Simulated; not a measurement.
# Ni5Gd, PBE: a self-consistent calculation at fixed positions

Program: an electronic-structure code (development build), plane waves with its own PAW datasets. The cell is a known structure type with other elements put in, at an estimated volume. It was generated, and needn't be a real material.

## Input

Lengths are in Å, energies in eV and positions fractional. Keys for the starting density, mixing and convergence are left out.

```yaml
crystal:
  lattice:
    - [4.77980347, 0.0, 0.0]
    - [-2.38990124, 4.1394355, 0.0]
    - [0.0, 0.0, 3.92157252]
  atoms:
    - { symbol: Ni, position: [0.3333, 0.6667, 0.0] }
    - { symbol: Ni, position: [0.6666, 0.3333, 0.0] }
    - { symbol: Gd, position: [0.0, 0.0, 0.0] }
    - { symbol: Ni, position: [0.5, 0.0, 0.5] }
    - { symbol: Ni, position: [0.5, 0.5, 0.5] }
    - { symbol: Ni, position: [0.0, 0.5, 0.5] }
kpoints:
  mp_grid: { grid: [4, 4, 5], shift: [0.0, 0.0, 0.0] }
magnetization:
  spin_polarized: true
scf:
  occupations: { method: gaussian, width: 0.2181 }
hamiltonian:
  pseudopotentials: { kind: paw }
  xc: pbe
basis:
  ecutwfc: 420
```

## Result

- Free energy: -38532.6468 eV per cell, -6422.1078 eV per atom (its zero depends on the PAW datasets)
- Energy extrapolated to zero smearing: -38532.5624 eV per cell
- Valence electrons: 108
- k-points at the start of the run: 21
- Spin: collinear
- Total spin moment of the cell: about 6.5 μB

Electrons near each atom are the smooth valence density's integral over a sphere (radii in Å: Ni 1.38, Gd 1.40). The spheres may overlap, only waves up to 11 Å⁻¹ are summed, and the values aren't ionic charges. The spin moments are the program's own, from other spheres that don't overlap.

| Atom | Electrons | Spin moment, μB |
|---|---|---|
| Ni 1 | 18.01 | -0.11 |
| Ni 2 | 18.01 | -0.11 |
| Gd 3 | 16.03 | 6.92 |
| Ni 4 | 17.99 | -0.13 |
| Ni 5 | 17.99 | -0.13 |
| Ni 6 | 17.99 | -0.13 |

Long-wave Fourier components of the smooth valence density, as its integral over the cell times exp(-iG·r), in electrons:

| h k l | d, Å | Re | Im |
|---|---|---|---|
| 0 1 0 | 4.139 | -17.7 | 0.00 |
| 1 0 0 | 4.139 | -17.7 | 0.00 |
| 1 -1 0 | 4.139 | -17.7 | 0.00 |
| 0 0 1 | 3.922 | -2.38 | 0.00 |
| 0 1 1 | 2.847 | 9.95 | 0.00 |
| 0 1 -1 | 2.847 | 9.95 | 0.00 |
| 1 0 1 | 2.847 | 9.94 | 0.00 |
| 1 0 -1 | 2.847 | 9.94 | 0.00 |
| 1 -1 1 | 2.847 | 9.94 | 0.00 |
| 1 -1 -1 | 2.847 | 9.94 | 0.00 |
| 1 1 0 | 2.390 | 20.1 | 0.01 |
| 1 -2 0 | 2.390 | 20.1 | 0.01 |
| 2 -1 0 | 2.390 | 20.1 | 0.01 |
| 0 2 0 | 2.070 | 28.2 | 0.00 |

This state isn't known to be the ground state.
